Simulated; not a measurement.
# HoGa3, r2SCAN: a self-consistent calculation at fixed positions

Program: an electronic-structure code (development build), plane waves with its own PAW datasets. The cell is a known structure type with other elements put in, at an estimated volume. It was generated, and needn't be a real material.

## Input

Lengths are in Å, energies in eV and positions fractional. Keys for the starting density, mixing and convergence are left out.

```yaml
crystal:
  lattice:
    - [4.326432, 0.0, 0.0]
    - [0.0, 4.326432, 0.0]
    - [0.0, 0.0, 4.326432]
  atoms:
    - { symbol: Ho, position: [0.0, 0.0, 0.0] }
    - { symbol: Ga, position: [0.0, 0.5, 0.5] }
    - { symbol: Ga, position: [0.5, 0.0, 0.5] }
    - { symbol: Ga, position: [0.5, 0.5, 0.0] }
kpoints:
  mp_grid: { grid: [4, 4, 4], shift: [0.5, 0.5, 0.5] }
magnetization:
  spin_polarized: false
scf:
  occupations: { method: fermi_dirac }
  lower_state_search: standard
hamiltonian:
  pseudopotentials: { kind: paw }
  xc: r2scan
basis:
  ecutwfc: 500
```

## Result

- Free energy: -22700.6934 eV per cell, -5675.1733 eV per atom (its zero depends on the PAW datasets)
- Energy extrapolated to zero smearing: -22700.5058 eV per cell
- Valence electrons: 60
- k-points at the start of the run: 32 (the crystal's symmetry wasn't imposed)
- Spin: not polarised

Electrons near each atom are the smooth valence density's integral over a sphere (radii in Å: Ho 1.40, Ga 1.40). The spheres may overlap, only waves up to 11 Å⁻¹ are summed, and the values aren't ionic charges.

| Atom | Electrons |
|---|---|
| Ho 1 | 18.97 |
| Ga 2 | 11.92 |
| Ga 3 | 11.92 |
| Ga 4 | 11.92 |

Long-wave Fourier components of the smooth valence density, as its integral over the cell times exp(-iG·r), in electrons:

| h k l | d, Å | Re | Im |
|---|---|---|---|
| 0 0 1 | 4.326 | 5.88 | 0.00 |
| 0 1 0 | 4.326 | 5.88 | 0.00 |
| 1 0 0 | 4.326 | 5.88 | 0.00 |
| 0 1 1 | 3.059 | 4.47 | 0.00 |
| 0 1 -1 | 3.059 | 4.47 | 0.00 |
| 1 0 1 | 3.059 | 4.47 | 0.00 |
| 1 0 -1 | 3.059 | 4.47 | 0.00 |
| 1 1 0 | 3.059 | 4.47 | 0.00 |
| 1 -1 0 | 3.059 | 4.47 | 0.00 |
| 1 1 1 | 2.498 | 36.0 | 0.00 |
| 1 1 -1 | 2.498 | 36.0 | 0.00 |
| 1 -1 1 | 2.498 | 36.0 | 0.00 |
| 1 -1 -1 | 2.498 | 36.0 | 0.00 |
| 0 0 2 | 2.163 | 32.3 | 0.00 |

This state isn't known to be the ground state.
